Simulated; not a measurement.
# Y2O4Cu2, PBE +U: a self-consistent calculation at fixed positions

Program: an electronic-structure code (development build), plane waves with its own PAW datasets. The cell is strained, with displaced atoms. It was generated, and needn't be a real material.

## Input

Lengths are in Å, energies in eV and positions fractional. Keys for the starting density, mixing and convergence are left out.

```yaml
crystal:
  lattice:
    - [1.825584, 3.146399, -0.026059]
    - [-1.771541, 3.115198, 0.055162]
    - [-0.261724, 0.054143, 11.313068]
  atoms:
    - { symbol: "Y", position: [0.010799, 0.984355, 0.015245] }
    - { symbol: "Y", position: [0.035738, 0.970195, 0.512528] }
    - { symbol: O, position: [0.43174, 0.270738, 0.090996] }
    - { symbol: O, position: [0.602385, 0.645764, 0.605314] }
    - { symbol: O, position: [0.332191, 0.360835, 0.416204] }
    - { symbol: O, position: [0.695479, 0.647366, 0.902637] }
    - { symbol: Cu, position: [0.296359, 0.396727, 0.258324] }
    - { symbol: Cu, position: [0.672937, 0.625631, 0.767918] }
kpoints:
  mp_grid: { grid: [6, 6, 2], shift: [0.5, 0.5, 0.5] }
magnetization:
  spin_polarized: true
scf:
  occupations: { method: fermi_dirac }
hamiltonian:
  pseudopotentials: { kind: paw }
  xc: pbe
  hubbard:
    projectors: all-electron-ortho-atomic
    sites: [{ species: Cu, l: d, u_eff: 3.0 }]
basis:
  ecutwfc: 420
```

## Result

- Free energy: -23223.4950 eV per cell, -2902.9369 eV per atom (its zero depends on the PAW datasets)
- Energy extrapolated to zero smearing: -23223.4950 eV per cell
- Valence electrons: 84
- k-points at the start of the run: 36
- Spin: collinear, with every site's spin moment under 0.01 μB

Electrons near each atom are the smooth valence density's integral over a sphere (radii in Å: Y 1.40, O 0.95, Cu 1.40). The spheres may overlap, only waves up to 11 Å⁻¹ are summed, and the values aren't ionic charges.

| Atom | Electrons |
|---|---|
| Y 1 | 9.02 |
| Y 2 | 9.03 |
| O 3 | 5.74 |
| O 4 | 5.75 |
| O 5 | 5.72 |
| O 6 | 5.94 |
| Cu 7 | 18.88 |
| Cu 8 | 20.10 |

Long-wave Fourier components of the smooth valence density, as the integral over the cell of the density times exp(-iG·r), in electrons:

| h k l | d, Å | Re | Im |
|---|---|---|---|
| 0 0 1 | 11.304 | 1.13 | 0.65 |
| 0 0 2 | 5.652 | -9.23 | 2.44 |
| 0 0 3 | 3.768 | -2.85 | -0.18 |
| 1 0 0 | 3.141 | -12.2 | -1.50 |
| 1 1 0 | 3.130 | -4.14 | 0.01 |
| 0 1 0 | 3.093 | -20.6 | 2.31 |
| 1 0 -1 | 3.054 | 33.7 | 8.64 |
| 1 1 1 | 3.025 | 34.9 | -0.66 |
| 0 1 1 | 3.018 | -26.1 | 0.32 |
| 1 1 -1 | 3.009 | -39.0 | -2.22 |
| 1 0 1 | 2.999 | -34.0 | 3.77 |
| 0 1 -1 | 2.950 | 28.7 | 0.65 |
| 0 0 4 | 2.826 | 23.9 | -11.4 |
| 1 0 -2 | 2.787 | 17.0 | -0.88 |

This state isn't known to be the ground state.
